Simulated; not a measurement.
# Yb2Ni2Al4, PBE with spin-orbit coupling: a self-consistent calculation at fixed positions

Program: an electronic-structure code (development build), plane waves with its own PAW datasets. The cell is strained, with displaced atoms. It was generated, and needn't be a real material.

## Input

Lengths are in Å, energies in eV and positions fractional. Keys for the starting density, mixing and convergence are left out.

```yaml
crystal:
  lattice:
    - [3.804986, -0.020178, 0.058244]
    - [1.927188, -4.942587, -0.14628]
    - [-0.098376, -0.242076, -6.531174]
  atoms:
    - { symbol: Yb, position: [0.434753, 0.129059, 0.75965] }
    - { symbol: Yb, position: [0.568436, 0.877441, 0.246046] }
    - { symbol: Ni, position: [0.72278, 0.566474, 0.753769] }
    - { symbol: Ni, position: [0.291596, 0.419256, 0.255795] }
    - { symbol: Al, position: [0.152423, 0.711139, 0.932153] }
    - { symbol: Al, position: [0.863515, 0.287291, 0.435376] }
    - { symbol: Al, position: [0.846756, 0.308358, 0.046507] }
    - { symbol: Al, position: [0.140864, 0.698956, 0.553639] }
kpoints:
  mp_grid: { grid: [5, 4, 3], shift: [0.5, 0.0, 0.5] }
magnetization:
  noncollinear: true
  spin_orbit: true
scf:
  occupations: { method: fermi_dirac }
hamiltonian:
  pseudopotentials: { kind: paw_fr }
  xc: pbe
basis:
  ecutwfc: 420
```

## Result

- Free energy: -41455.2124 eV per cell, -5181.9015 eV per atom (its zero depends on the PAW datasets)
- Energy extrapolated to zero smearing: -41455.0257 eV per cell
- Valence electrons: 96
- k-points at the start of the run: 31
- Spin: spinor wavefunctions, with every site's spin moment under 0.01 μB

Electrons near each atom are the smooth valence density's integral over a sphere (radii in Å: Yb 1.40, Ni 1.38, Al 1.40). The spheres may overlap, only waves up to 11 Å⁻¹ are summed, and the values aren't ionic charges.

| Atom | Electrons |
|---|---|
| Yb 1 | 22.22 |
| Yb 2 | 22.22 |
| Ni 3 | 18.23 |
| Ni 4 | 18.17 |
| Al 5 | 2.53 |
| Al 6 | 2.53 |
| Al 7 | 2.62 |
| Al 8 | 2.51 |

Long-wave Fourier components of the smooth valence density, as its integral over the cell times exp(-iG·r), in electrons:

| h k l | d, Å | Re | Im |
|---|---|---|---|
| 0 0 1 | 6.516 | 1.66 | 0.12 |
| 0 1 0 | 4.922 | -2.16 | -1.87 |
| 0 1 1 | 4.073 | 12.8 | -1.32 |
| 0 1 -1 | 3.797 | -10.2 | 1.08 |
| 1 1 0 | 3.562 | -38.5 | 0.99 |
| 1 0 0 | 3.534 | -36.7 | 0.60 |
| 0 0 2 | 3.258 | -60.5 | 3.21 |
| 1 0 -1 | 3.180 | 11.5 | -0.49 |
| 1 1 -1 | 3.129 | -15.3 | -1.10 |
| 1 1 1 | 3.122 | 12.9 | -0.25 |
| 1 0 1 | 3.037 | -14.0 | 1.76 |
| 0 1 2 | 2.813 | 3.37 | 0.73 |
| 0 1 -2 | 2.630 | -0.68 | 2.02 |
| 1 2 0 | 2.499 | 3.85 | 1.32 |

This state isn't known to be the ground state.
